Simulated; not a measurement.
# Ag2KO4, r2SCAN: a self-consistent calculation at fixed positions

Program: an electronic-structure code (development build), plane waves with its own PAW datasets. The cell is a crystal's, with a point defect. It was generated, and needn't be a real material.

## Input

Lengths are in Å, energies in eV and positions fractional. Keys for the starting density, mixing and convergence are left out.

```yaml
crystal:
  lattice:
    - [-2.956448, 2.971826, 3.600965]
    - [2.871222, -3.007744, 3.559861]
    - [2.911115, 2.962411, -3.630906]
  atoms:
    - { symbol: Ag, position: [0.16135, 0.699546, 0.417214] }
    - { symbol: Ag, position: [0.752725, 0.240955, 0.447894] }
    - { symbol: K, position: [0.44712, 0.462416, 0.943308] }
    - { symbol: O, position: [0.067401, 0.748672, 0.133432] }
    - { symbol: O, position: [0.253188, 0.262766, 0.287723] }
    - { symbol: O, position: [0.752619, 0.999759, 0.011414] }
    - { symbol: O, position: [0.945997, 0.950666, 0.607257] }
kpoints:
  mp_grid: { grid: [4, 4, 5], shift: [0.5, 0.0, 0.5] }
magnetization:
  spin_polarized: false
scf:
  occupations: { method: methfessel_paxton, width: 0.0284 }
  lower_state_search: "off"
hamiltonian:
  pseudopotentials: { kind: paw }
  xc: r2scan
basis:
  ecutwfc: 500
```

## Result

- Free energy: -19008.3670 eV per cell, -2715.4810 eV per atom (its zero depends on the PAW datasets)
- Energy extrapolated to zero smearing: -19008.3668 eV per cell
- Valence electrons: 71
- k-points at the start of the run: 40
- Spin: not polarised

Electrons near each atom are the smooth valence density's integral over a sphere (radii in Å: Ag 1.40, K 1.40, O 0.95). The spheres may overlap, only waves up to 11 Å⁻¹ are summed, and the values aren't ionic charges.

| Atom | Electrons |
|---|---|
| Ag 1 | 18.88 |
| Ag 2 | 17.80 |
| K 3 | 7.85 |
| O 4 | 5.80 |
| O 5 | 5.29 |
| O 6 | 5.28 |
| O 7 | 5.39 |

Long-wave Fourier components of the smooth valence density, as its integral over the cell times exp(-iG·r), in electrons:

| h k l | d, Å | Re | Im |
|---|---|---|---|
| 0 1 -1 | 4.592 | -1.98 | 0.89 |
| 1 0 -1 | 4.552 | -5.56 | 4.94 |
| 1 0 0 | 4.545 | 12.0 | -0.07 |
| 0 1 0 | 4.445 | -0.38 | -0.81 |
| 1 -1 0 | 4.173 | -14.7 | -0.88 |
| 0 0 1 | 4.108 | -17.8 | -16.0 |
| 1 1 -1 | 3.579 | -23.6 | 0.13 |
| 1 -1 1 | 2.967 | 17.4 | 15.3 |
| 1 -1 -1 | 2.890 | 24.5 | -7.96 |
| 1 1 -2 | 2.732 | 23.3 | 1.14 |
| 2 0 -1 | 2.731 | 24.8 | -4.65 |
| 0 2 -1 | 2.703 | 27.8 | -11.5 |
| 1 1 0 | 2.667 | 23.2 | 22.0 |
| 2 -1 0 | 2.492 | -15.4 | -9.88 |

This state isn't known to be the ground state.
